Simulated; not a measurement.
# CdOYb3, PBE0: a self-consistent calculation at fixed positions

Program: an electronic-structure code (development build), plane waves with its own PAW datasets. The cell is a crystal's, with a point defect. It was generated, and needn't be a real material.

## Input

Lengths are in Å, energies in eV and positions fractional. Keys for the starting density, mixing and convergence are left out.

```yaml
crystal:
  lattice:
    - [4.83916, 0.010422, -0.064804]
    - [0.010422, 5.098537, 0.149469]
    - [-0.064804, 0.149469, 4.816794]
  atoms:
    - { symbol: Cd, position: [0.020576, 0.977523, 0.008615] }
    - { symbol: O, position: [0.485379, 0.506946, 0.486153] }
    - { symbol: Yb, position: [0.009404, 0.487672, 0.505785], spin: 1.0 }
    - { symbol: Yb, position: [0.475716, 0.010414, 0.528501], spin: 1.0 }
    - { symbol: Yb, position: [0.497505, 0.50933, 0.983619], spin: 1.0 }
kpoints:
  mp_grid: { grid: [2, 2, 2], shift: [0, 0, 0] }
magnetization:
  spin_polarized: true
scf:
  occupations: { method: fermi_dirac }
hamiltonian:
  pseudopotentials: { kind: paw }
  xc: pbe0
basis:
  ecutwfc: 420
```

## Result

The hybrid ran on the mesh above. Its free energy and density were then corrected to a 4×4×4 mesh, by adding the change that a PBE run showed between the two meshes.

- Free energy: -50203.3270 eV per cell, -10040.6654 eV per atom (its zero depends on the PAW datasets)
- Valence electrons: 98
- k-points at the start of the run: 8
- Spin: collinear, with every site's spin moment under 0.01 μB

Electrons near each atom are the smooth valence density's integral over a sphere (radii in Å: Cd 1.40, O 0.95, Yb 1.40). The spheres may overlap, only waves up to 11 Å⁻¹ are summed, and the values aren't ionic charges.

| Atom | Electrons |
|---|---|
| Cd 1 | 18.78 |
| O 2 | 5.69 |
| Yb 3 | 22.14 |
| Yb 4 | 22.08 |
| Yb 5 | 22.14 |

Long-wave Fourier components of the smooth valence density, as its integral over the cell times exp(-iG·r), in electrons:

| h k l | d, Å | Re | Im |
|---|---|---|---|
| 0 1 0 | 5.091 | -8.97 | 0.94 |
| 1 0 0 | 4.838 | -8.52 | -7.32 |
| 0 0 1 | 4.809 | -8.32 | 5.03 |
| 0 1 1 | 3.607 | 2.35 | 5.85 |
| 1 1 0 | 3.517 | 1.83 | -2.24 |
| 1 -1 0 | 3.498 | 1.74 | -3.39 |
| 1 0 -1 | 3.458 | 0.89 | 6.65 |
| 0 1 -1 | 3.395 | 1.65 | 5.04 |
| 1 0 1 | 3.365 | 1.65 | -2.64 |
| 1 -1 -1 | 2.914 | 55.7 | 1.12 |
| 1 1 1 | 2.869 | 56.8 | -1.95 |
| 1 1 -1 | 2.809 | 55.3 | 3.75 |
| 1 -1 1 | 2.750 | 54.2 | -4.30 |
| 0 2 0 | 2.546 | 59.7 | 1.53 |

This state isn't known to be the ground state.
